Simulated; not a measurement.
# Ni4Sb4S4, r2SCAN: a self-consistent calculation at fixed positions

Program: an electronic-structure code (development build), plane waves with its own PAW datasets. The cell is a slab in vacuum. It was generated, and needn't be a real material.

## Input

Lengths are in Å, energies in eV and positions fractional. Keys for the starting density, mixing and convergence are left out.

```yaml
crystal:
  lattice:
    - [6.025091, 0.0, 0.0]
    - [-0.003056, -6.025683, 0.0]
    - [0.0, 0.0, 13.92439]
  atoms:
    - { symbol: Ni, position: [0.000923, 0.949, 0.322544] }
    - { symbol: Ni, position: [0.554705, 0.473477, 0.336103] }
    - { symbol: Ni, position: [0.466843, 0.004649, 0.118757] }
    - { symbol: Ni, position: [0.008323, 0.545675, 0.093683] }
    - { symbol: Sb, position: [0.348617, 0.862196, 0.369783] }
    - { symbol: Sb, position: [0.097236, 0.391263, 0.270543] }
    - { symbol: Sb, position: [0.907452, 0.116935, 0.050336] }
    - { symbol: Sb, position: [0.630145, 0.633632, 0.158969] }
    - { symbol: S, position: [0.363033, 0.374657, 0.064321] }
    - { symbol: S, position: [0.129713, 0.908859, 0.163496] }
    - { symbol: S, position: [0.91135, 0.604658, 0.375599] }
    - { symbol: S, position: [0.591618, 0.102332, 0.270976] }
kpoints:
  mp_grid: { grid: [3, 3, 1], shift: [0.5, 0.5, 0.0] }
magnetization:
  spin_polarized: false
scf:
  occupations: { method: fermi_dirac }
  lower_state_search: "off"
hamiltonian:
  pseudopotentials: { kind: paw }
  xc: r2scan
basis:
  ecutwfc: 500
```

## Result

- Free energy: -52999.7349 eV per cell, -4416.6446 eV per atom (its zero depends on the PAW datasets)
- Energy extrapolated to zero smearing: -52999.5962 eV per cell
- Valence electrons: 156
- k-points at the start of the run: 5
- Spin: not polarised

Electrons near each atom are the smooth valence density's integral over a sphere (radii in Å: Ni 1.38, Sb 1.40, S 1.32). The spheres may overlap, only waves up to 11 Å⁻¹ are summed, and the values aren't ionic charges.

| Atom | Electrons |
|---|---|
| Ni 1 | 17.77 |
| Ni 2 | 17.44 |
| Ni 3 | 17.72 |
| Ni 4 | 17.52 |
| Sb 5 | 13.16 |
| Sb 6 | 13.13 |
| Sb 7 | 12.98 |
| Sb 8 | 13.08 |
| S 9 | 5.26 |
| S 10 | 5.48 |
| S 11 | 5.52 |
| S 12 | 5.36 |

Long-wave Fourier components of the smooth valence density, as its integral over the cell times exp(-iG·r), in electrons:

| h k l | d, Å | Re | Im |
|---|---|---|---|
| 0 0 1 | 13.924 | 24.2 | -112 |
| 0 0 2 | 6.962 | -22.8 | -9.27 |
| 0 1 0 | 6.026 | -0.02 | 8.54 |
| 1 0 0 | 6.025 | 6.44 | -2.24 |
| 0 1 1 | 5.530 | 10.5 | -7.09 |
| 0 1 -1 | 5.530 | -7.46 | -11.4 |
| 1 0 1 | 5.530 | 5.01 | 5.05 |
| 1 0 -1 | 5.530 | 10.7 | 7.12 |
| 0 0 3 | 4.641 | 28.9 | -36.6 |
| 0 1 2 | 4.556 | 1.11 | -4.02 |
| 0 1 -2 | 4.556 | 8.56 | -4.24 |
| 1 0 2 | 4.556 | 10.8 | 2.13 |
| 1 0 -2 | 4.556 | -1.40 | 3.17 |
| 1 -1 0 | 4.262 | -2.67 | -6.53 |

This state isn't known to be the ground state.
